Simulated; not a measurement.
# Ga8Bi6, r2SCAN: a self-consistent calculation at fixed positions

Program: an electronic-structure code (development build), plane waves with its own PAW datasets. The cell is disordered. It was generated, and needn't be a real material.

## Input

Lengths are in Å, energies in eV and positions fractional. Keys for the starting density, mixing and convergence are left out.

```yaml
crystal:
  lattice:
    - [8.375764, -1.296771, -3.498234]
    - [0.329123, 8.756893, -0.76889]
    - [0.917412, 0.264389, 5.196632]
  atoms:
    - { symbol: Ga, position: [0.053537, 0.248342, 0.179854] }
    - { symbol: Ga, position: [0.977365, 0.767326, 0.669594] }
    - { symbol: Ga, position: [0.033214, 0.097786, 0.665082] }
    - { symbol: Ga, position: [0.360992, 0.244455, 0.09509] }
    - { symbol: Ga, position: [0.799341, 0.296884, 0.743969] }
    - { symbol: Ga, position: [0.340436, 0.096692, 0.577349] }
    - { symbol: Ga, position: [0.093161, 0.914998, 0.206605] }
    - { symbol: Ga, position: [0.607059, 0.062319, 0.355492] }
    - { symbol: Bi, position: [0.109444, 0.449962, 0.69366] }
    - { symbol: Bi, position: [0.265727, 0.618024, 0.260355] }
    - { symbol: Bi, position: [0.421421, 0.789184, 0.831702] }
    - { symbol: Bi, position: [0.493072, 0.434116, 0.697751] }
    - { symbol: Bi, position: [0.890951, 0.58751, 0.127506] }
    - { symbol: Bi, position: [0.762755, 0.95983, 0.91166] }
kpoints:
  mp_grid: { grid: [2, 2, 4], shift: [0.5, 0.5, 0.5] }
magnetization:
  spin_polarized: false
scf:
  occupations: { method: fermi_dirac }
  lower_state_search: "off"
hamiltonian:
  pseudopotentials: { kind: paw }
  xc: r2scan
basis:
  ecutwfc: 500
```

## Result

- Free energy: -104784.1350 eV per cell, -7484.5811 eV per atom (its zero depends on the PAW datasets)
- Energy extrapolated to zero smearing: -104784.0064 eV per cell
- Valence electrons: 194
- k-points at the start of the run: 8
- Spin: not polarised

Electrons near each atom are the smooth valence density's integral over a sphere (radii in Å: Ga 1.40, Bi 1.40). The spheres may overlap, only waves up to 11 Å⁻¹ are summed, and the values aren't ionic charges.

| Atom | Electrons |
|---|---|
| Ga 1 | 11.73 |
| Ga 2 | 11.72 |
| Ga 3 | 11.75 |
| Ga 4 | 11.69 |
| Ga 5 | 11.73 |
| Ga 6 | 11.72 |
| Ga 7 | 11.74 |
| Ga 8 | 11.64 |
| Bi 9 | 12.81 |
| Bi 10 | 12.77 |
| Bi 11 | 12.76 |
| Bi 12 | 12.76 |
| Bi 13 | 12.74 |
| Bi 14 | 12.78 |

Long-wave Fourier components of the smooth valence density, as its integral over the cell times exp(-iG·r), in electrons:

| h k l | d, Å | Re | Im |
|---|---|---|---|
| 1 0 0 | 8.907 | 20.9 | -19.2 |
| 0 1 0 | 8.763 | 9.69 | -13.3 |
| 1 -1 0 | 6.520 | -2.22 | 3.31 |
| 1 1 0 | 6.005 | -3.10 | 14.5 |
| 0 0 1 | 5.144 | 3.95 | 18.2 |
| 1 0 -1 | 4.969 | 17.7 | 13.5 |
| 0 1 -1 | 4.531 | -8.34 | 12.0 |
| 2 0 0 | 4.453 | 19.7 | 12.1 |
| 0 2 0 | 4.382 | 1.07 | -6.72 |
| 0 1 1 | 4.347 | -1.51 | 3.68 |
| 1 1 -1 | 4.322 | -13.5 | -14.9 |
| 1 -1 -1 | 4.322 | 12.9 | 4.61 |
| 2 -1 0 | 4.109 | 6.80 | -14.5 |
| 1 0 1 | 4.073 | -10.3 | 4.93 |

This state isn't known to be the ground state.
